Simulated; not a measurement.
# F12I2Nb2, PBE: a self-consistent calculation at fixed positions

Program: an electronic-structure code (development build), plane waves with its own PAW datasets. The cell is a known structure type with other elements put in, then strained and with its atoms displaced. It was generated, and needn't be a real material.

## Input

Lengths are in Å, energies in eV and positions fractional. Keys for the starting density, mixing and convergence are left out.

```yaml
crystal:
  lattice:
    - [5.341653, -0.003447, 0.008441]
    - [-0.003447, 5.406879, -0.009099]
    - [0.016376, -0.017654, 10.449732]
  atoms:
    - { symbol: F, position: [0.256048, 0.136236, 0.111848] }
    - { symbol: F, position: [0.130725, 0.729594, 0.893894] }
    - { symbol: F, position: [0.712321, 0.865397, 0.100674] }
    - { symbol: F, position: [0.911448, 0.280257, 0.865006] }
    - { symbol: F, position: [0.700564, 0.111538, 0.599716] }
    - { symbol: F, position: [0.86518, 0.73851, 0.381248] }
    - { symbol: F, position: [0.306318, 0.888447, 0.613967] }
    - { symbol: F, position: [0.125121, 0.309515, 0.402584] }
    - { symbol: F, position: [0.292554, 0.704115, 0.246676] }
    - { symbol: F, position: [0.698112, 0.722582, 0.734869] }
    - { symbol: F, position: [0.705538, 0.320818, 0.26097] }
    - { symbol: F, position: [0.256372, 0.322775, 0.754113] }
    - { symbol: I, position: [0.512535, 0.490308, 0.007217] }
    - { symbol: I, position: [0.493643, 0.457577, 0.504516] }
    - { symbol: Nb, position: [0.017227, 0.018594, 0.251436] }
    - { symbol: Nb, position: [0.028223, 0.982665, 0.740017] }
kpoints:
  mp_grid: { grid: [4, 4, 2], shift: [0.0, 0.0, 0.0] }
magnetization:
  spin_polarized: false
scf:
  occupations: { method: fermi_dirac }
  lower_state_search: "off"
hamiltonian:
  pseudopotentials: { kind: paw }
  xc: pbe
basis:
  ecutwfc: 420
```

## Result

- Free energy: -33824.0113 eV per cell, -2114.0007 eV per atom (its zero depends on the PAW datasets)
- Energy extrapolated to zero smearing: -33823.7508 eV per cell
- Valence electrons: 144
- k-points at the start of the run: 20
- Spin: not polarised

Electrons near each atom are the smooth valence density's integral over a sphere (radii in Å: F 0.96, I 1.40, Nb 1.40). The spheres may overlap, only waves up to 11 Å⁻¹ are summed, and the values aren't ionic charges.

| Atom | Electrons |
|---|---|
| F 1 | 6.62 |
| F 2 | 6.57 |
| F 3 | 6.55 |
| F 4 | 6.58 |
| F 5 | 6.57 |
| F 6 | 6.58 |
| F 7 | 6.61 |
| F 8 | 6.58 |
| F 9 | 6.57 |
| F 10 | 6.57 |
| F 11 | 6.56 |
| F 12 | 6.59 |
| I 13 | 14.69 |
| I 14 | 14.68 |
| Nb 15 | 10.65 |
| Nb 16 | 10.72 |

Long-wave Fourier components of the smooth valence density, as its integral over the cell times exp(-iG·r), in electrons:

| h k l | d, Å | Re | Im |
|---|---|---|---|
| 0 0 1 | 10.450 | -2.31 | 0.51 |
| 0 1 0 | 5.407 | -2.95 | -3.14 |
| 1 0 0 | 5.342 | -1.41 | -3.58 |
| 0 0 2 | 5.225 | -8.38 | -3.13 |
| 0 1 -1 | 4.809 | -0.18 | 1.88 |
| 0 1 1 | 4.795 | -2.14 | 5.82 |
| 1 0 1 | 4.762 | 3.72 | -0.14 |
| 1 0 -1 | 4.750 | -0.25 | -2.14 |
| 1 -1 0 | 3.802 | 35.7 | -0.73 |
| 1 1 0 | 3.797 | 30.2 | -0.57 |
| 0 1 -2 | 3.764 | -29.1 | 16.4 |
| 0 1 2 | 3.751 | -25.9 | -24.2 |
| 1 0 2 | 3.741 | -32.4 | 25.9 |
| 1 0 -2 | 3.729 | -32.8 | -21.0 |

This state isn't known to be the ground state.
